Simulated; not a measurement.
# Ir4Tm2, r2SCAN: a self-consistent calculation at fixed positions

Program: an electronic-structure code (development build), plane waves with its own PAW datasets. The cell is a crystal's, with a point defect. It was generated, and needn't be a real material.

## Input

Lengths are in Å, energies in eV and positions fractional. Keys for the starting density, mixing and convergence are left out.

```yaml
crystal:
  lattice:
    - [-0.002186, 3.682454, 3.674437]
    - [3.678462, -0.001752, 3.674004]
    - [3.676588, 3.680146, 0.000122]
  atoms:
    - { symbol: Ir, position: [0.996867, 0.984533, 0.002267] }
    - { symbol: Tm, position: [0.24513, 0.232318, 0.269518] }
    - { symbol: Ir, position: [0.618984, 0.624057, 0.620522] }
    - { symbol: Tm, position: [0.14026, 0.613088, 0.618216] }
    - { symbol: Ir, position: [0.611843, 0.634272, 0.11305] }
    - { symbol: Ir, position: [0.618106, 0.117819, 0.63075] }
kpoints:
  mp_grid: { grid: [4, 4, 4], shift: [0.0, 0.0, 0.0] }
magnetization:
  spin_polarized: false
scf:
  occupations: { method: cold, width: 0.0934 }
  lower_state_search: standard
hamiltonian:
  pseudopotentials: { kind: paw }
  xc: r2scan
basis:
  ecutwfc: 500
```

## Result

- Free energy: -73638.6886 eV per cell, -12273.1148 eV per atom (its zero depends on the PAW datasets)
- Energy extrapolated to zero smearing: -73638.6964 eV per cell
- Valence electrons: 114
- k-points at the start of the run: 36
- Spin: not polarised

Electrons near each atom are the smooth valence density's integral over a sphere (radii in Å: Ir 1.40, Tm 1.40). The spheres may overlap, only waves up to 11 Å⁻¹ are summed, and the values aren't ionic charges.

| Atom | Electrons |
|---|---|
| Ir 1 | 15.76 |
| Tm 2 | 21.04 |
| Ir 3 | 16.32 |
| Tm 4 | 21.68 |
| Ir 5 | 16.33 |
| Ir 6 | 16.33 |

Long-wave Fourier components of the smooth valence density, as its integral over the cell times exp(-iG·r), in electrons:

| h k l | d, Å | Re | Im |
|---|---|---|---|
| 1 0 0 | 4.249 | -3.46 | -6.92 |
| 0 1 0 | 4.249 | -7.43 | 4.93 |
| 1 1 1 | 4.246 | -8.75 | -3.35 |
| 0 0 1 | 4.246 | -11.5 | 3.84 |
| 1 0 1 | 3.682 | -5.64 | 7.29 |
| 0 1 1 | 3.679 | -3.55 | -4.43 |
| 1 1 0 | 3.674 | -5.43 | 4.62 |
| 1 -1 0 | 2.604 | 17.1 | 2.06 |
| 2 1 1 | 2.601 | 16.9 | 4.20 |
| 1 1 2 | 2.601 | 28.7 | -2.03 |
| 0 1 -1 | 2.601 | 28.3 | 5.00 |
| 1 0 -1 | 2.600 | 17.0 | 5.12 |
| 1 2 1 | 2.599 | 28.4 | 3.79 |
| 2 0 1 | 2.221 | 23.0 | 24.7 |

This state isn't known to be the ground state.
